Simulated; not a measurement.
# S8Rh4, PBE: a self-consistent calculation at fixed positions

Program: an electronic-structure code (development build), plane waves with its own PAW datasets. The cell is a known structure type with other elements put in, then strained and with its atoms displaced. It was generated, and needn't be a real material.

## Input

Lengths are in Å, energies in eV and positions fractional. Keys for the starting density, mixing and convergence are left out.

```yaml
crystal:
  lattice:
    - [5.709266, 0.012119, -0.044761]
    - [0.012119, 5.81321, 0.004574]
    - [-0.044761, 0.004574, 5.51165]
  atoms:
    - { symbol: S, position: [0.381826, 0.373872, 0.413962] }
    - { symbol: S, position: [0.142368, 0.624295, 0.878841] }
    - { symbol: S, position: [0.903862, 0.119569, 0.632017] }
    - { symbol: S, position: [0.606365, 0.913876, 0.172765] }
    - { symbol: S, position: [0.650763, 0.641807, 0.668694] }
    - { symbol: S, position: [0.861001, 0.426582, 0.165947] }
    - { symbol: S, position: [0.097861, 0.878858, 0.428728] }
    - { symbol: S, position: [0.432083, 0.140325, 0.870465] }
    - { symbol: Rh, position: [0.020796, 0.950392, 0.981544] }
    - { symbol: Rh, position: [0.475476, 0.97929, 0.50685] }
    - { symbol: Rh, position: [0.485184, 0.479541, 0.982887] }
    - { symbol: Rh, position: [0.023326, 0.538734, 0.463379] }
kpoints:
  mp_grid: { grid: [3, 3, 3], shift: [0.0, 0.0, 0.5] }
magnetization:
  spin_polarized: false
scf:
  occupations: { method: fermi_dirac }
  lower_state_search: "off"
hamiltonian:
  pseudopotentials: { kind: paw }
  xc: pbe
basis:
  ecutwfc: 420
```

## Result

- Free energy: -32826.9669 eV per cell, -2735.5806 eV per atom (its zero depends on the PAW datasets)
- Energy extrapolated to zero smearing: -32826.8504 eV per cell
- Valence electrons: 116
- k-points at the start of the run: 14
- Spin: not polarised

Electrons near each atom are the smooth valence density's integral over a sphere (radii in Å: S 1.32, Rh 1.40). The spheres may overlap, only waves up to 11 Å⁻¹ are summed, and the values aren't ionic charges.

| Atom | Electrons |
|---|---|
| S 1 | 5.42 |
| S 2 | 5.79 |
| S 3 | 5.51 |
| S 4 | 5.65 |
| S 5 | 5.51 |
| S 6 | 5.78 |
| S 7 | 6.00 |
| S 8 | 5.75 |
| Rh 9 | 16.51 |
| Rh 10 | 16.96 |
| Rh 11 | 16.88 |
| Rh 12 | 17.19 |

Long-wave Fourier components of the smooth valence density, as its integral over the cell times exp(-iG·r), in electrons:

| h k l | d, Å | Re | Im |
|---|---|---|---|
| 0 1 0 | 5.813 | -0.26 | 8.52 |
| 1 0 0 | 5.709 | -0.55 | -6.19 |
| 0 0 1 | 5.511 | -2.20 | 2.06 |
| 1 1 0 | 4.082 | -0.08 | 8.85 |
| 1 -1 0 | 4.064 | -1.59 | -9.20 |
| 0 1 1 | 4.003 | -2.46 | 1.41 |
| 1 0 -1 | 3.997 | -2.97 | 4.72 |
| 0 1 -1 | 3.996 | -2.35 | -5.72 |
| 1 0 1 | 3.934 | -0.62 | -1.73 |
| 1 1 -1 | 3.296 | 36.0 | -2.11 |
| 1 -1 -1 | 3.291 | 34.5 | -10.7 |
| 1 1 1 | 3.264 | 35.8 | 10.1 |
| 1 -1 1 | 3.252 | 35.0 | 2.46 |
| 0 2 0 | 2.907 | 39.5 | 5.92 |

This state isn't known to be the ground state.
